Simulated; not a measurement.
# Co2VGa, PBE: a self-consistent calculation at fixed positions

Program: an electronic-structure code (development build), plane waves with its own PAW datasets. The cell is strained, with displaced atoms. It was generated, and needn't be a real material.

## Input

Lengths are in Å, energies in eV and positions fractional. Keys for the starting density, mixing and convergence are left out.

```yaml
crystal:
  lattice:
    - [0.006578, 2.884808, 2.926946]
    - [2.930276, 0.003671, 2.929853]
    - [2.936457, 2.893896, -0.00251]
  atoms:
    - { symbol: Co, position: [0.195074, 0.29697, 0.261845], spin: 3, spin_axis: [0.57578, -0.54612, 0.60847] }
    - { symbol: Co, position: [0.721659, 0.682728, 0.767388], spin: 3, spin_axis: [0.66596, -0.6986, 0.26164] }
    - { symbol: V, position: [0.478777, 0.561578, 0.471232], spin: 2, spin_axis: [0.12937, 0.05363, 0.99015] }
    - { symbol: Ga, position: [0.969166, 0.092457, 0.994342] }
kpoints:
  mp_grid: { grid: [5, 5, 5], shift: [0.5, 0.0, 0.0] }
magnetization:
  noncollinear: true
  spin_orbit: false
scf:
  occupations: { method: cold, width: 0.1144 }
hamiltonian:
  pseudopotentials: { kind: paw }
  xc: pbe
basis:
  ecutwfc: 420
```

## Result

- Free energy: -16947.4234 eV per cell, -4236.8558 eV per atom (its zero depends on the PAW datasets)
- Energy extrapolated to zero smearing: -16947.4216 eV per cell
- Valence electrons: 60
- k-points at the start of the run: 125
- Spin: spinor wavefunctions
- Total spin moment of the cell: about (0.9, -0.9, 0.8) μB

Electrons near each atom are the smooth valence density's integral over a sphere (radii in Å: Co 1.39, V 1.40, Ga 1.40). The spheres may overlap, only waves up to 11 Å⁻¹ are summed, and the values aren't ionic charges. The spin moments are the program's own, under a smooth weight round each atom that overlaps its neighbours', so an atom can show some of a neighbour's spin and they needn't add up to the total.

| Atom | Electrons | Spin moment (x, y, z), μB |
|---|---|---|
| Co 1 | 16.97 | 0.42, -0.41, 0.35 |
| Co 2 | 17.31 | 0.38, -0.37, 0.31 |
| V 3 | 12.46 | 0.10, -0.10, 0.08 |
| Ga 4 | 12.84 | 0.01, -0.01, 0.01 |

Long-wave Fourier components of the smooth valence density, as the integral over the cell of the density times exp(-iG·r), in electrons:

| h k l | d, Å | Re | Im |
|---|---|---|---|
| 0 0 1 | 3.373 | 1.27 | -1.32 |
| 1 1 1 | 3.370 | 6.74 | -1.09 |
| 0 1 0 | 3.364 | -9.69 | -2.50 |
| 1 0 0 | 3.359 | 2.73 | 1.27 |
| 0 1 1 | 2.930 | -7.82 | -5.73 |
| 1 1 0 | 2.930 | -6.50 | -13.2 |
| 1 0 1 | 2.888 | -7.93 | 0.40 |
| 1 2 1 | 2.072 | 24.8 | -3.59 |
| 1 0 -1 | 2.072 | 31.3 | 7.64 |
| 1 1 2 | 2.061 | 31.3 | 1.12 |
| 0 1 -1 | 2.058 | 28.6 | -4.40 |
| 2 1 1 | 2.055 | 29.7 | 8.38 |
| 1 -1 0 | 2.052 | 27.4 | 11.3 |
| 0 1 2 | 1.767 | 6.06 | -3.57 |

This state isn't known to be the ground state.
